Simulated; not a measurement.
# ZnO4C4H4, a composed functional: a self-consistent calculation at fixed positions

Program: an electronic-structure code (development build), plane waves with its own PAW datasets. The cell is disordered. It was generated, and needn't be a real material.

## Input

Lengths are in Å, energies in eV and positions fractional. Keys for the starting density, mixing and convergence are left out.

```yaml
crystal:
  lattice:
    - [5.404799, -0.465351, 1.044683]
    - [-0.07663, 5.175726, 0.544815]
    - [-0.050245, 0.926391, 5.415159]
  atoms:
    - { symbol: Zn, position: [0.430557, 0.006789, 0.382617] }
    - { symbol: O, position: [0.99418, 0.802515, 0.326382] }
    - { symbol: O, position: [0.790897, 0.913428, 0.662388] }
    - { symbol: C, position: [0.477661, 0.633764, 0.978789] }
    - { symbol: C, position: [0.093876, 0.796409, 0.902204] }
    - { symbol: H, position: [0.606356, 0.286586, 0.956082] }
    - { symbol: H, position: [0.009963, 0.462232, 0.210523] }
    - { symbol: H, position: [0.174756, 0.183887, 0.690042] }
    - { symbol: H, position: [0.503157, 0.180353, 0.734286] }
    - { symbol: C, position: [0.932785, 0.455898, 0.729146] }
    - { symbol: C, position: [0.673933, 0.476918, 0.412531] }
    - { symbol: O, position: [0.131473, 0.204113, 0.041096] }
    - { symbol: O, position: [0.264892, 0.499296, 0.401241] }
kpoints:
  mp_grid: { grid: [4, 4, 4], shift: [0.5, 0.5, 0.5] }
magnetization:
  spin_polarized: false
scf:
  occupations: { method: fermi_dirac }
  lower_state_search: "off"
hamiltonian:
  pseudopotentials: { kind: paw }
  xc: { exchange: slater, correlation: pbe }
basis:
  ecutwfc: 420
```

## Result

- Free energy: -6370.3687 eV per cell, -490.0284 eV per atom (its zero depends on the PAW datasets)
- Energy extrapolated to zero smearing: -6370.2542 eV per cell
- Valence electrons: 56
- k-points at the start of the run: 32
- Spin: not polarised

Electrons near each atom are the smooth valence density's integral over a sphere (radii in Å: Zn 1.40, O 0.95, C 1.06, H 0.66). The spheres may overlap, only waves up to 11 Å⁻¹ are summed, and the values aren't ionic charges.

| Atom | Electrons |
|---|---|
| Zn 1 | 10.59 |
| O 2 | 5.14 |
| O 3 | 5.15 |
| C 4 | 2.79 |
| C 5 | 2.84 |
| H 6 | 0.41 |
| H 7 | 0.34 |
| H 8 | 0.36 |
| H 9 | 0.38 |
| C 10 | 2.81 |
| C 11 | 2.86 |
| O 12 | 5.17 |
| O 13 | 5.21 |

Long-wave Fourier components of the smooth valence density, as its integral over the cell times exp(-iG·r), in electrons:

| h k l | d, Å | Re | Im |
|---|---|---|---|
| 1 0 0 | 5.405 | 1.23 | -6.61 |
| 0 0 1 | 5.190 | -8.87 | -6.91 |
| 0 1 0 | 4.968 | 5.15 | 3.82 |
| 0 1 1 | 4.254 | -3.19 | -5.18 |
| 1 0 1 | 4.165 | -2.42 | 2.34 |
| 1 -1 0 | 3.918 | 0.38 | -2.56 |
| 1 1 0 | 3.443 | -7.51 | 3.07 |
| 1 0 -1 | 3.429 | 14.7 | -6.19 |
| 1 1 1 | 3.422 | 5.24 | -5.04 |
| 1 -1 -1 | 3.269 | 11.7 | -0.04 |
| 0 1 -1 | 3.162 | -3.67 | -2.23 |
| 1 -1 1 | 3.002 | 1.59 | 5.87 |
| 2 0 0 | 2.702 | 4.31 | 2.99 |
| 0 1 2 | 2.633 | -6.51 | -3.21 |

This state isn't known to be the ground state.
